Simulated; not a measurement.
# F6Tl2KCr, r2SCANh: a self-consistent calculation at fixed positions

Program: an electronic-structure code (development build), plane waves with its own PAW datasets. The cell is a known structure type with other elements put in, then strained and with its atoms displaced. It was generated, and needn't be a real material.

## Input

Lengths are in Å, energies in eV and positions fractional. Keys for the starting density, mixing and convergence are left out.

```yaml
crystal:
  lattice:
    - [-0.00261, 4.259614, 4.252756]
    - [4.241725, -0.008368, 4.258514]
    - [4.236911, 4.260559, -0.003555]
  atoms:
    - { symbol: F, position: [0.756335, 0.218058, 0.229073] }
    - { symbol: F, position: [0.188998, 0.795779, 0.215502] }
    - { symbol: F, position: [0.231161, 0.758612, 0.781933] }
    - { symbol: F, position: [0.790447, 0.188216, 0.799223] }
    - { symbol: F, position: [0.220756, 0.216873, 0.756109] }
    - { symbol: F, position: [0.75649, 0.825559, 0.214378] }
    - { symbol: Tl, position: [0.267882, 0.253823, 0.247807] }
    - { symbol: Tl, position: [0.752475, 0.73991, 0.772842] }
    - { symbol: K, position: [0.473481, 0.511245, 0.494024] }
    - { symbol: Cr, position: [0.995949, 0.029414, 0.958115] }
kpoints:
  mp_grid: { grid: [2, 2, 2], shift: [0, 0, 0] }
magnetization:
  spin_polarized: false
scf:
  occupations: { method: fermi_dirac }
hamiltonian:
  pseudopotentials: { kind: paw }
  xc: r2scanh
basis:
  ecutwfc: 500
```

## Result

The hybrid ran on the mesh above. Its free energy and density were then corrected to a 4×4×4 mesh, by adding the change that an r2SCAN run showed between the two meshes.

- Free energy: -32700.8490 eV per cell, -3270.0849 eV per atom (its zero depends on the PAW datasets)
- Valence electrons: 91
- k-points at the start of the run: 8
- Spin: not polarised

Electrons near each atom are the smooth valence density's integral over a sphere (radii in Å: F 0.96, Tl 1.40, K 1.40, Cr 1.40). The spheres may overlap, only waves up to 11 Å⁻¹ are summed, and the values aren't ionic charges.

| Atom | Electrons |
|---|---|
| F 1 | 6.76 |
| F 2 | 6.76 |
| F 3 | 6.77 |
| F 4 | 6.94 |
| F 5 | 6.83 |
| F 6 | 6.77 |
| Tl 7 | 11.11 |
| Tl 8 | 11.10 |
| K 9 | 8.02 |
| Cr 10 | 15.96 |

Long-wave Fourier components of the smooth valence density, as its integral over the cell times exp(-iG·r), in electrons:

| h k l | d, Å | Re | Im |
|---|---|---|---|
| 0 1 0 | 4.920 | 13.8 | -1.75 |
| 0 0 1 | 4.912 | 12.9 | 2.37 |
| 1 0 0 | 4.911 | 10.3 | -0.45 |
| 1 1 1 | 4.907 | 14.8 | 0.74 |
| 1 0 1 | 4.264 | 13.4 | 8.69 |
| 1 1 0 | 4.257 | 12.8 | 3.22 |
| 0 1 1 | 4.241 | 11.8 | 0.54 |
| 0 1 -1 | 3.016 | 19.6 | -0.85 |
| 2 1 1 | 3.010 | 19.5 | -0.64 |
| 1 -1 0 | 3.010 | 18.9 | 4.42 |
| 1 2 1 | 3.005 | 20.0 | -1.01 |
| 1 1 2 | 3.004 | 18.2 | 2.49 |
| 1 0 -1 | 3.004 | 17.2 | -0.83 |
| 1 -1 1 | 2.573 | -0.04 | 3.87 |

This state isn't known to be the ground state.
